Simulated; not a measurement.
# PbFe2Sb, r2SCAN: a self-consistent calculation at fixed positions

Program: an electronic-structure code (development build), plane waves with its own PAW datasets. The cell is a known structure type with other elements put in, then strained and with its atoms displaced. It was generated, and needn't be a real material.

## Input

Lengths are in Å, energies in eV and positions fractional. Keys for the starting density, mixing and convergence are left out.

```yaml
crystal:
  lattice:
    - [-0.058096, 3.347092, 3.294046]
    - [3.250168, -0.054147, 3.290098]
    - [3.319952, 3.412928, -0.123932]
  atoms:
    - { symbol: Pb, position: [0.991254, 0.994946, 0.972369] }
    - { symbol: Fe, position: [0.17815, 0.301416, 0.325735] }
    - { symbol: Fe, position: [0.744363, 0.802505, 0.74659] }
    - { symbol: Sb, position: [0.576143, 0.471153, 0.52379] }
kpoints:
  mp_grid: { grid: [5, 5, 5], shift: [0.5, 0.5, 0.5] }
magnetization:
  spin_polarized: false
scf:
  occupations: { method: fermi_dirac }
  lower_state_search: "off"
hamiltonian:
  pseudopotentials: { kind: paw }
  xc: r2scan
basis:
  ecutwfc: 500
```

## Result

- Free energy: -27386.3740 eV per cell, -6846.5935 eV per atom (its zero depends on the PAW datasets)
- Energy extrapolated to zero smearing: -27386.2744 eV per cell
- Valence electrons: 61
- k-points at the start of the run: 63
- Spin: not polarised

Electrons near each atom are the smooth valence density's integral over a sphere (radii in Å: Pb 1.40, Fe 1.40, Sb 1.40). The spheres may overlap, only waves up to 11 Å⁻¹ are summed, and the values aren't ionic charges.

| Atom | Electrons |
|---|---|
| Pb 1 | 12.20 |
| Fe 2 | 15.62 |
| Fe 3 | 15.52 |
| Sb 4 | 13.25 |

Long-wave Fourier components of the smooth valence density, as its integral over the cell times exp(-iG·r), in electrons:

| h k l | d, Å | Re | Im |
|---|---|---|---|
| 0 0 1 | 3.977 | -7.62 | 4.72 |
| 1 0 0 | 3.876 | 5.19 | 6.71 |
| 0 1 0 | 3.866 | -1.00 | -1.64 |
| 1 1 1 | 3.786 | 0.34 | 6.59 |
| 1 0 1 | 3.405 | -8.39 | -4.29 |
| 1 1 0 | 3.351 | -6.19 | -0.16 |
| 0 1 1 | 3.312 | -2.25 | 14.4 |
| 0 1 -1 | 2.432 | 31.8 | -0.39 |
| 1 0 -1 | 2.402 | 28.2 | 5.13 |
| 1 1 2 | 2.377 | 27.1 | -11.3 |
| 1 -1 0 | 2.372 | 27.2 | 6.23 |
| 2 1 1 | 2.347 | 28.5 | -5.09 |
| 1 2 1 | 2.312 | 27.2 | -11.7 |
| 1 0 2 | 2.075 | 4.70 | 5.06 |

This state isn't known to be the ground state.
